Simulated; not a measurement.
# Rh2F6, PBE +U with spin-orbit coupling: a self-consistent calculation at fixed positions

Program: an electronic-structure code (development build), plane waves with its own PAW datasets. The cell is a known structure type with other elements put in, then strained and with its atoms displaced. It was generated, and needn't be a real material.

## Input

Lengths are in Å, energies in eV and positions fractional. Keys for the starting density, mixing and convergence are left out.

```yaml
crystal:
  lattice:
    - [2.275026, -1.550027, -4.079575]
    - [0.097271, 2.704641, -4.035082]
    - [3.065618, 1.64132, 4.013602]
  atoms:
    - { symbol: Rh, position: [0.053684, 0.993963, 0.029129], spin: 1, spin_axis: [0.57728, 0.30907, 0.75579] }
    - { symbol: Rh, position: [0.517252, 0.453345, 0.493236], spin: 1, spin_axis: [0.57728, 0.30907, 0.75579] }
    - { symbol: F, position: [0.914149, 0.605442, 0.774489] }
    - { symbol: F, position: [0.216543, 0.894253, 0.727965] }
    - { symbol: F, position: [0.665042, 0.206888, 0.749325] }
    - { symbol: F, position: [0.136151, 0.416123, 0.239776] }
    - { symbol: F, position: [0.770823, 0.123672, 0.259274] }
    - { symbol: F, position: [0.365349, 0.764155, 0.256779] }
kpoints:
  mp_grid: { grid: [5, 5, 4], shift: [0.5, 0.5, 0.0] }
magnetization:
  noncollinear: true
  spin_orbit: true
scf:
  occupations: { method: fermi_dirac }
hamiltonian:
  pseudopotentials: { kind: paw_fr }
  xc: pbe
  hubbard:
    sites: [{ species: Rh, l: d, u_eff: 2.44 }]
    projectors: all-electron-ortho-atomic
basis:
  ecutwfc: 420
```

## Result

- Free energy: -17649.0249 eV per cell, -2206.1281 eV per atom (its zero depends on the PAW datasets)
- Energy extrapolated to zero smearing: -17649.0245 eV per cell
- Valence electrons: 76
- k-points at the start of the run: 100
- Spin: spinor wavefunctions, with every site's spin moment under 0.01 μB

Electrons near each atom are the smooth valence density's integral over a sphere (radii in Å: Rh 1.40, F 0.96). The spheres may overlap, only waves up to 11 Å⁻¹ are summed, and the values aren't ionic charges.

| Atom | Electrons |
|---|---|
| Rh 1 | 17.62 |
| Rh 2 | 17.24 |
| F 3 | 6.70 |
| F 4 | 6.76 |
| F 5 | 6.84 |
| F 6 | 6.81 |
| F 7 | 6.86 |
| F 8 | 6.98 |

Eigenvalues of the Hubbard occupation matrices (spin and orbital together):

- Rh 1 4d: 0.33 0.33 0.34 0.34 0.97 0.97 0.98 0.98 0.99 0.99
- Rh 2 4d: 0.33 0.33 0.34 0.34 0.98 0.98 0.99 0.99 0.99 0.99

Long-wave Fourier components of the smooth valence density, as the integral over the cell of the density times exp(-iG·r), in electrons:

| h k l | d, Å | Re | Im |
|---|---|---|---|
| 0 0 1 | 4.547 | -0.37 | -3.00 |
| 1 1 -1 | 4.045 | -2.37 | -2.15 |
| 1 0 0 | 4.011 | 3.49 | -3.47 |
| 0 1 0 | 3.988 | 1.79 | -2.77 |
| 1 1 0 | 3.653 | 29.0 | 1.12 |
| 1 0 -1 | 3.575 | 29.7 | -5.32 |
| 0 1 -1 | 3.506 | 23.5 | 3.43 |
| 0 1 1 | 2.662 | 14.3 | 3.26 |
| 1 0 1 | 2.646 | 13.9 | -2.48 |
| 1 1 -2 | 2.635 | 14.5 | 0.67 |
| 2 1 -1 | 2.460 | 3.11 | -1.02 |
| 1 2 -1 | 2.427 | 7.09 | 3.31 |
| 1 -1 0 | 2.389 | -0.03 | -5.08 |
| 1 1 1 | 2.322 | -2.53 | -5.47 |

This state isn't known to be the ground state.
